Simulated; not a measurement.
# Ho2Cl2O3H4, PBE: a self-consistent calculation at fixed positions

Program: an electronic-structure code (development build), plane waves with its own PAW datasets. The cell is a crystal's, with a point defect. It was generated, and needn't be a real material.

## Input

Lengths are in Å, energies in eV and positions fractional. Keys for the starting density, mixing and convergence are left out.

```yaml
crystal:
  lattice:
    - [6.090543, 0.11761, -0.00185]
    - [0.068566, 3.437801, 0.019639]
    - [-1.903484, -0.002428, 6.221395]
  atoms:
    - { symbol: Ho, position: [0.288939, 0.251937, 0.11686] }
    - { symbol: Ho, position: [0.723517, 0.722098, 0.891758] }
    - { symbol: Cl, position: [0.218487, 0.753542, 0.430368] }
    - { symbol: Cl, position: [0.768522, 0.235876, 0.575205] }
    - { symbol: O, position: [0.876976, 0.272409, 0.07473] }
    - { symbol: H, position: [0.133168, 0.74892, 0.772204] }
    - { symbol: H, position: [0.871638, 0.260741, 0.235544] }
    - { symbol: O, position: [0.547695, 0.745905, 0.159827] }
    - { symbol: O, position: [0.448305, 0.250206, 0.825099] }
    - { symbol: H, position: [0.661515, 0.75804, 0.312533] }
    - { symbol: H, position: [0.331265, 0.262279, 0.703353] }
kpoints:
  mp_grid: { grid: [3, 5, 3], shift: [0.5, 0.5, 0.0] }
magnetization:
  spin_polarized: false
scf:
  occupations: { method: fermi_dirac }
  lower_state_search: "off"
hamiltonian:
  pseudopotentials: { kind: paw }
  xc: pbe
basis:
  ecutwfc: 420
```

## Result

- Free energy: -26567.4338 eV per cell, -2415.2213 eV per atom (its zero depends on the PAW datasets)
- Energy extrapolated to zero smearing: -26566.7297 eV per cell
- Valence electrons: 78
- k-points at the start of the run: 23
- Spin: not polarised

Electrons near each atom are the smooth valence density's integral over a sphere (radii in Å: Ho 1.40, Cl 1.28, O 0.95, H 0.66). The spheres may overlap, only waves up to 11 Å⁻¹ are summed, and the values aren't ionic charges.

| Atom | Electrons |
|---|---|
| Ho 1 | 18.93 |
| Ho 2 | 19.21 |
| Cl 3 | 6.25 |
| Cl 4 | 6.26 |
| O 5 | 5.90 |
| H 6 | 0.52 |
| H 7 | 0.83 |
| O 8 | 5.85 |
| O 9 | 5.94 |
| H 10 | 0.89 |
| H 11 | 1.26 |

Long-wave Fourier components of the smooth valence density, as its integral over the cell times exp(-iG·r), in electrons:

| h k l | d, Å | Re | Im |
|---|---|---|---|
| 0 0 1 | 6.221 | 27.5 | -2.66 |
| 1 0 0 | 5.820 | -11.9 | 3.98 |
| 1 0 -1 | 5.052 | 11.6 | 5.30 |
| 1 0 1 | 3.738 | -24.5 | 2.87 |
| 0 1 0 | 3.436 | -3.16 | -4.83 |
| 1 0 -2 | 3.154 | 22.2 | 4.68 |
| 0 0 2 | 3.110 | 4.93 | -4.34 |
| 0 1 1 | 3.022 | -11.7 | -4.29 |
| 1 1 0 | 3.013 | -18.9 | -4.11 |
| 2 0 -1 | 2.994 | -12.8 | 5.97 |
| 0 1 -1 | 2.993 | 5.73 | -2.46 |
| 2 0 0 | 2.910 | -23.9 | 5.79 |
| 1 -1 0 | 2.907 | 18.9 | -0.62 |
| 1 1 -1 | 2.876 | -18.6 | -4.43 |

This state isn't known to be the ground state.
